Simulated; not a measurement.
# VN, PBE: a self-consistent calculation at fixed positions

Program: an electronic-structure code (development build), plane waves with its own PAW datasets. The cell is strained, with displaced atoms. It was generated, and needn't be a real material.

## Input

Lengths are in Å, energies in eV and positions fractional. Keys for the starting density, mixing and convergence are left out.

```yaml
crystal:
  lattice:
    - [0.008305, 2.06905, 2.077894]
    - [2.068442, 0.003735, 2.082464]
    - [2.057017, 2.062195, 0.01516]
  atoms:
    - { symbol: V, position: [0.512153, 0.533834, 0.499575] }
    - { symbol: "N", position: [0.997032, 0.020988, 0.983467] }
kpoints:
  mp_grid: { grid: [7, 7, 7], shift: [0.0, 0.5, 0.0] }
magnetization:
  spin_polarized: false
scf:
  occupations: { method: fermi_dirac }
  lower_state_search: "off"
hamiltonian:
  pseudopotentials: { kind: paw }
  xc: pbe
basis:
  ecutwfc: 420
```

## Result

- Free energy: -3298.3487 eV per cell, -1649.1743 eV per atom (its zero depends on the PAW datasets)
- Energy extrapolated to zero smearing: -3298.3197 eV per cell
- Valence electrons: 18
- k-points at the start of the run: 172
- Spin: not polarised

Electrons near each atom are the smooth valence density's integral over a sphere (radii in Å: V 1.40, N 1.02). The spheres may overlap, only waves up to 11 Å⁻¹ are summed, and the values aren't ionic charges.

| Atom | Electrons |
|---|---|
| V 1 | 13.07 |
| N 2 | 5.08 |

Long-wave Fourier components of the smooth valence density, as its integral over the cell times exp(-iG·r), in electrons:

| h k l | d, Å | Re | Im |
|---|---|---|---|
| 1 1 1 | 2.395 | -3.89 | 1.95 |
| 0 1 0 | 2.389 | -4.04 | 1.11 |
| 1 0 0 | 2.382 | -4.14 | 0.58 |
| 0 0 1 | 2.372 | -4.16 | 0.27 |
| 1 1 0 | 2.072 | 7.88 | -1.94 |
| 1 0 1 | 2.064 | 8.06 | -0.17 |
| 0 1 1 | 2.058 | 7.94 | -1.29 |
| 1 2 1 | 1.468 | 4.11 | -1.83 |
| 2 1 1 | 1.466 | 4.31 | -1.24 |
| 0 1 -1 | 1.459 | 4.38 | -0.98 |
| 1 -1 0 | 1.459 | 4.44 | 0.62 |
| 1 1 2 | 1.456 | 4.33 | -0.87 |
| 1 0 -1 | 1.454 | 4.44 | -0.36 |
| 2 2 1 | 1.253 | -1.58 | 1.31 |

This state isn't known to be the ground state.
